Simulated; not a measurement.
# Li4O4, a composed functional: a self-consistent calculation at fixed positions

Program: an electronic-structure code (development build), plane waves with its own PAW datasets. The cell matches entry 1514089 of the Crystallography Open Database, at 0.992 times its volume per atom.

## Input

Lengths are in Å, energies in eV and positions fractional. Keys for the starting density, mixing and convergence are left out.

```yaml
crystal:
  lattice:
    - [3.15499614, 0.0, 0.0]
    - [-1.57749807, 2.73230244, 0.0]
    - [0.0, 0.0, 7.70201965]
  atoms:
    - { symbol: Li, position: [0.3333, 0.6667, 0.25] }
    - { symbol: Li, position: [0.6666, 0.3333, 0.75] }
    - { symbol: Li, position: [0.0, 0.0, 0.0] }
    - { symbol: Li, position: [0.0, 0.0, 0.5] }
    - { symbol: O, position: [0.3333, 0.6667, 0.8539] }
    - { symbol: O, position: [0.6666, 0.3333, 0.3539] }
    - { symbol: O, position: [0.3333, 0.6667, 0.6461] }
    - { symbol: O, position: [0.6667, 0.3334, 0.1461] }
kpoints:
  mp_grid: { grid: [7, 7, 3], shift: [0.0, 0.0, 0.0] }
magnetization:
  spin_polarized: false
scf:
  occupations: { method: fermi_dirac }
  lower_state_search: "off"
hamiltonian:
  pseudopotentials: { kind: paw }
  xc: { exchange: { b88: 0.59, rpbe: 0.41 }, correlation: pbe }
basis:
  ecutwfc: 420
```

## Result

- Free energy: -3097.3680 eV per cell, -387.1710 eV per atom (its zero depends on the PAW datasets)
- Energy extrapolated to zero smearing: -3097.3679 eV per cell
- Valence electrons: 36
- k-points at the start of the run: 74
- Spin: not polarised

Electrons near each atom are the smooth valence density's integral over a sphere (radii in Å: Li 1.40, O 0.95). The spheres may overlap, only waves up to 11 Å⁻¹ are summed, and the values aren't ionic charges.

| Atom | Electrons |
|---|---|
| Li 1 | 4.03 |
| Li 2 | 4.03 |
| Li 3 | 3.23 |
| Li 4 | 3.23 |
| O 5 | 5.62 |
| O 6 | 5.62 |
| O 7 | 5.62 |
| O 8 | 5.62 |

Long-wave Fourier components of the smooth valence density, as its integral over the cell times exp(-iG·r), in electrons:

| h k l | d, Å | Re | Im |
|---|---|---|---|
| 0 0 2 | 3.851 | -5.17 | 0.00 |
| 1 0 0 | 2.732 | -6.43 | 0.00 |
| 1 -1 0 | 2.732 | -6.43 | 0.00 |
| 0 1 0 | 2.732 | -6.43 | 0.00 |
| 1 0 1 | 2.575 | 7.69 | 0.00 |
| 1 0 -1 | 2.575 | -7.68 | 0.00 |
| 1 -1 1 | 2.575 | -7.68 | 0.00 |
| 1 -1 -1 | 2.575 | 7.68 | 0.00 |
| 0 1 1 | 2.575 | -7.68 | 0.00 |
| 0 1 -1 | 2.575 | 7.68 | 0.00 |
| 1 0 2 | 2.228 | 6.54 | 0.00 |
| 1 0 -2 | 2.228 | 6.54 | 0.00 |
| 1 -1 2 | 2.228 | 6.54 | 0.00 |
| 1 -1 -2 | 2.228 | 6.54 | 0.00 |

This state isn't known to be the ground state.
